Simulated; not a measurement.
# ThS2, PBE: a self-consistent calculation at fixed positions

Program: an electronic-structure code (development build), plane waves with its own PAW datasets. The cell is a known structure type with other elements put in, then strained and with its atoms displaced. It was generated, and needn't be a real material.

## Input

Lengths are in Å, energies in eV and positions fractional. Keys for the starting density, mixing and convergence are left out.

```yaml
crystal:
  lattice:
    - [1.825468, 3.197174, 0.066058]
    - [-1.92921, 3.25707, 0.090588]
    - [-0.039533, 0.14575, 5.88306]
  atoms:
    - { symbol: Th, position: [0.007231, 0.992876, 0.997966] }
    - { symbol: S, position: [0.340551, 0.348107, 0.223034] }
    - { symbol: S, position: [0.629035, 0.672885, 0.750706] }
kpoints:
  mp_grid: { grid: [6, 6, 3], shift: [0.5, 0.0, 0.0] }
magnetization:
  spin_polarized: false
scf:
  occupations: { method: fermi_dirac }
  lower_state_search: "off"
hamiltonian:
  pseudopotentials: { kind: paw }
  xc: pbe
basis:
  ecutwfc: 420
```

## Result

- Free energy: -15041.1356 eV per cell, -5013.7119 eV per atom (its zero depends on the PAW datasets)
- Energy extrapolated to zero smearing: -15041.1356 eV per cell
- Valence electrons: 24
- k-points at the start of the run: 54
- Spin: not polarised

Electrons near each atom are the smooth valence density's integral over a sphere (radii in Å: Th 1.40, S 1.32). The spheres may overlap, only waves up to 11 Å⁻¹ are summed, and the values aren't ionic charges.

| Atom | Electrons |
|---|---|
| Th 1 | 9.02 |
| S 2 | 5.73 |
| S 3 | 5.64 |

Long-wave Fourier components of the smooth valence density, as its integral over the cell times exp(-iG·r), in electrons:

| h k l | d, Å | Re | Im |
|---|---|---|---|
| 0 0 1 | 5.878 | 9.52 | 0.20 |
| 0 1 0 | 3.289 | 1.32 | 0.44 |
| 1 1 0 | 3.223 | 2.36 | -0.07 |
| 1 0 0 | 3.200 | 0.68 | -0.58 |
| 0 0 2 | 2.939 | -1.16 | -0.76 |
| 0 1 1 | 2.914 | -0.96 | 0.16 |
| 1 1 1 | 2.886 | 8.20 | 0.56 |
| 0 1 -1 | 2.828 | 7.22 | -0.46 |
| 1 0 1 | 2.827 | -0.59 | -0.86 |
| 1 0 -1 | 2.794 | 6.65 | -0.16 |
| 1 1 -1 | 2.770 | -1.20 | 0.19 |
| 0 1 2 | 2.231 | 2.46 | 0.20 |
| 1 1 2 | 2.226 | 3.38 | 0.33 |
| 1 0 2 | 2.179 | 2.50 | 0.20 |

This state isn't known to be the ground state.
